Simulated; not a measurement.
# Ca2S2O8, PBE: a self-consistent calculation at fixed positions

Program: an electronic-structure code (development build), plane waves with its own PAW datasets. The cell is a slab in vacuum. It was generated, and needn't be a real material.

## Input

Lengths are in Å, energies in eV and positions fractional. Keys for the starting density, mixing and convergence are left out.

```yaml
crystal:
  lattice:
    - [4.691033, 0.0, 0.0]
    - [0.645988, 4.468388, 0.0]
    - [0.0, 0.0, 15.361616]
  atoms:
    - { symbol: Ca, position: [0.670439, 0.358156, 0.183198] }
    - { symbol: Ca, position: [0.407209, 0.662022, 0.408047] }
    - { symbol: S, position: [0.155643, 0.863227, 0.185528] }
    - { symbol: S, position: [0.911443, 0.114257, 0.412926] }
    - { symbol: O, position: [0.330086, 0.709734, 0.270077] }
    - { symbol: O, position: [0.75614, 0.327185, 0.333361] }
    - { symbol: O, position: [0.329517, 0.675625, 0.09791] }
    - { symbol: O, position: [0.703868, 0.287467, 0.045166] }
    - { symbol: O, position: [0.246057, 0.173685, 0.183167] }
    - { symbol: O, position: [0.25186, 0.189172, 0.413244] }
    - { symbol: O, position: [0.860697, 0.7981, 0.184212] }
    - { symbol: O, position: [0.866739, 0.823222, 0.405121] }
kpoints:
  mp_grid: { grid: [4, 4, 1], shift: [0.0, 0.0, 0.0] }
magnetization:
  spin_polarized: false
scf:
  occupations: { method: fermi_dirac }
  lower_state_search: "off"
hamiltonian:
  pseudopotentials: { kind: paw }
  xc: pbe
basis:
  ecutwfc: 420
```

## Result

- Free energy: -9972.7689 eV per cell, -831.0641 eV per atom (its zero depends on the PAW datasets)
- Energy extrapolated to zero smearing: -9972.5805 eV per cell
- Valence electrons: 80
- k-points at the start of the run: 10
- Spin: not polarised

Electrons near each atom are the smooth valence density's integral over a sphere (radii in Å: Ca 1.40, S 1.32, O 0.95). The spheres may overlap, only waves up to 11 Å⁻¹ are summed, and the values aren't ionic charges.

| Atom | Electrons |
|---|---|
| Ca 1 | 8.71 |
| Ca 2 | 8.59 |
| S 3 | 8.54 |
| S 4 | 8.08 |
| O 5 | 5.79 |
| O 6 | 5.74 |
| O 7 | 5.54 |
| O 8 | 5.22 |
| O 9 | 5.85 |
| O 10 | 5.71 |
| O 11 | 5.94 |
| O 12 | 6.10 |

Long-wave Fourier components of the smooth valence density, as the integral over the cell of the density times exp(-iG·r), in electrons:

| h k l | d, Å | Re | Im |
|---|---|---|---|
| 0 0 1 | 15.362 | -4.95 | -55.8 |
| 0 0 2 | 7.681 | -8.09 | 2.46 |
| 0 0 3 | 5.120 | -8.69 | -19.6 |
| 1 0 0 | 4.643 | -3.67 | -0.21 |
| 0 1 0 | 4.468 | -2.22 | 0.76 |
| 1 0 1 | 4.444 | -4.24 | 4.74 |
| 1 0 -1 | 4.444 | -2.01 | 0.55 |
| 0 1 1 | 4.291 | -1.70 | -1.04 |
| 0 1 -1 | 4.291 | -6.03 | -4.72 |
| 1 0 2 | 3.973 | -1.18 | 3.10 |
| 1 0 -2 | 3.973 | -0.18 | -0.24 |
| 0 1 2 | 3.862 | 0.12 | -1.05 |
| 0 1 -2 | 3.862 | 2.00 | -4.81 |
| 0 0 4 | 3.840 | -14.6 | 20.7 |

This state isn't known to be the ground state.
